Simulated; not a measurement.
# Pd4B8Zn2, PBE: a self-consistent calculation at fixed positions

Program: an electronic-structure code (development build), plane waves with its own PAW datasets. The cell is a known structure type with other elements put in, then strained and with its atoms displaced. It was generated, and needn't be a real material.

## Input

Lengths are in Å, energies in eV and positions fractional. Keys for the starting density, mixing and convergence are left out.

```yaml
crystal:
  lattice:
    - [-0.013009, 4.284204, 4.25763]
    - [4.254769, -0.038546, 4.283167]
    - [4.239543, 4.294516, -0.02332]
  atoms:
    - { symbol: Pd, position: [0.630626, 0.627299, 0.62281] }
    - { symbol: Pd, position: [0.121808, 0.628044, 0.622952] }
    - { symbol: Pd, position: [0.594966, 0.635593, 0.134128] }
    - { symbol: Pd, position: [0.626892, 0.11628, 0.641289] }
    - { symbol: B, position: [0.369571, 0.38089, 0.361027] }
    - { symbol: B, position: [0.386017, 0.866237, 0.878506] }
    - { symbol: B, position: [0.389315, 0.376403, 0.869017] }
    - { symbol: B, position: [0.856115, 0.405217, 0.871584] }
    - { symbol: B, position: [0.848525, 0.388845, 0.388097] }
    - { symbol: B, position: [0.876557, 0.866543, 0.862909] }
    - { symbol: B, position: [0.381887, 0.854052, 0.381094] }
    - { symbol: B, position: [0.897913, 0.853745, 0.400522] }
    - { symbol: Zn, position: [0.007735, 0.998656, 0.980124] }
    - { symbol: Zn, position: [0.251465, 0.239546, 0.249999] }
kpoints:
  mp_grid: { grid: [4, 4, 4], shift: [0.0, 0.0, 0.5] }
magnetization:
  spin_polarized: false
scf:
  occupations: { method: fermi_dirac }
  lower_state_search: "off"
hamiltonian:
  pseudopotentials: { kind: paw }
  xc: pbe
basis:
  ecutwfc: 420
```

## Result

- Free energy: -35758.6860 eV per cell, -2554.1919 eV per atom (its zero depends on the PAW datasets)
- Energy extrapolated to zero smearing: -35758.5711 eV per cell
- Valence electrons: 120
- k-points at the start of the run: 32
- Spin: not polarised

Electrons near each atom are the smooth valence density's integral over a sphere (radii in Å: Pd 1.40, B 1.15, Zn 1.40). The spheres may overlap, only waves up to 11 Å⁻¹ are summed, and the values aren't ionic charges.

| Atom | Electrons |
|---|---|
| Pd 1 | 18.11 |
| Pd 2 | 18.14 |
| Pd 3 | 18.10 |
| Pd 4 | 17.94 |
| B 5 | 2.91 |
| B 6 | 3.07 |
| B 7 | 2.91 |
| B 8 | 2.91 |
| B 9 | 2.88 |
| B 10 | 3.05 |
| B 11 | 3.06 |
| B 12 | 2.95 |
| Zn 13 | 12.19 |
| Zn 14 | 12.42 |

Long-wave Fourier components of the smooth valence density, as its integral over the cell times exp(-iG·r), in electrons:

| h k l | d, Å | Re | Im |
|---|---|---|---|
| 0 1 0 | 4.974 | -9.69 | 13.8 |
| 0 0 1 | 4.950 | -11.2 | 12.9 |
| 1 0 0 | 4.935 | -12.6 | 9.40 |
| 1 1 1 | 4.915 | -11.4 | -11.0 |
| 1 0 1 | 4.308 | -5.55 | 0.89 |
| 1 1 0 | 4.282 | 0.70 | -0.84 |
| 0 1 1 | 4.254 | 2.02 | 0.55 |
| 0 1 -1 | 3.054 | 17.1 | -3.29 |
| 1 -1 0 | 3.037 | 16.6 | 1.07 |
| 2 1 1 | 3.020 | 16.4 | 2.30 |
| 1 2 1 | 3.018 | 16.8 | 1.91 |
| 1 1 2 | 3.017 | 16.6 | 0.59 |
| 1 0 -1 | 3.017 | 17.1 | -4.22 |
| 1 -1 1 | 2.607 | 22.1 | -20.6 |

This state isn't known to be the ground state.
